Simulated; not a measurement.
# BaO8P2, PBE: a self-consistent calculation at fixed positions

Program: an electronic-structure code (development build), plane waves with its own PAW datasets. The system is an isolated atom, molecule or cluster in a periodic box.

## Input

Lengths are in Å, energies in eV and positions fractional. Keys for the starting density, mixing and convergence are left out.

```yaml
crystal:
  lattice:
    - [19.327974, 0.0, 0.0]
    - [0.0, 17.272768, 0.0]
    - [0.0, 0.0, 15.735326]
  atoms:
    - { symbol: Ba, position: [0.490226233, 0.480274649, 0.365845731] }
    - { symbol: O, position: [0.584580539, 0.46756026, 0.500669529] }
    - { symbol: P, position: [0.620033169, 0.406404152, 0.544812759] }
    - { symbol: O, position: [0.612934284, 0.333281962, 0.50636134] }
    - { symbol: O, position: [0.400178782, 0.592484788, 0.391465076] }
    - { symbol: P, position: [0.376769108, 0.59389936, 0.489419674] }
    - { symbol: O, position: [0.414635007, 0.528548979, 0.52953519] }
    - { symbol: O, position: [0.702156991, 0.425641907, 0.539289706] }
    - { symbol: O, position: [0.297843009, 0.573756051, 0.492418229] }
    - { symbol: O, position: [0.387551212, 0.666718038, 0.523325366] }
    - { symbol: O, position: [0.601131629, 0.403200184, 0.634154269] }
kpoints:
  mp_grid: { grid: [1, 1, 1], shift: [0.0, 0.0, 0.0] }
magnetization:
  spin_polarized: false
scf:
  occupations: { method: fermi_dirac }
  lower_state_search: "off"
hamiltonian:
  pseudopotentials: { kind: paw }
  xc: pbe
basis:
  ecutwfc: 420
```

## Result

- Free energy: -11993.1049 eV per cell, -1090.2823 eV per atom (its zero depends on the PAW datasets)
- Energy extrapolated to zero smearing: -11992.7512 eV per cell
- Valence electrons: 68
- k-points at the start of the run: 1
- Spin: not polarised

Electrons near each atom are the smooth valence density's integral over a sphere (radii in Å: Ba 1.40, O 0.95, P 1.39). The spheres may overlap, only waves up to 11 Å⁻¹ are summed, and the values aren't ionic charges.

| Atom | Electrons |
|---|---|
| Ba 1 | 7.26 |
| O 2 | 5.90 |
| P 3 | 11.16 |
| O 4 | 5.87 |
| O 5 | 5.71 |
| P 6 | 10.51 |
| O 7 | 5.79 |
| O 8 | 5.53 |
| O 9 | 5.61 |
| O 10 | 5.90 |
| O 11 | 5.77 |

Long-wave Fourier components of the smooth valence density, as its integral over the cell times exp(-iG·r), in electrons:

| h k l | d, Å | Re | Im |
|---|---|---|---|
| 1 0 0 | 19.328 | -48.8 | -0.63 |
| 0 1 0 | 17.273 | -55.5 | -1.27 |
| 0 0 1 | 15.735 | -59.9 | -1.17 |
| 1 1 0 | 12.879 | 60.5 | 1.89 |
| 1 -1 0 | 12.879 | 19.2 | -0.50 |
| 1 0 1 | 12.203 | 34.9 | 3.73 |
| 1 0 -1 | 12.203 | 49.1 | -1.71 |
| 0 1 1 | 11.632 | 53.3 | 2.48 |
| 0 1 -1 | 11.632 | 43.5 | -1.64 |
| 1 1 1 | 9.966 | -50.2 | -2.90 |
| 1 1 -1 | 9.966 | -55.6 | -0.05 |
| 1 -1 1 | 9.966 | -5.62 | -5.60 |
| 1 -1 -1 | 9.966 | -24.3 | 4.68 |
| 2 0 0 | 9.664 | 9.78 | 1.08 |

This state isn't known to be the ground state.
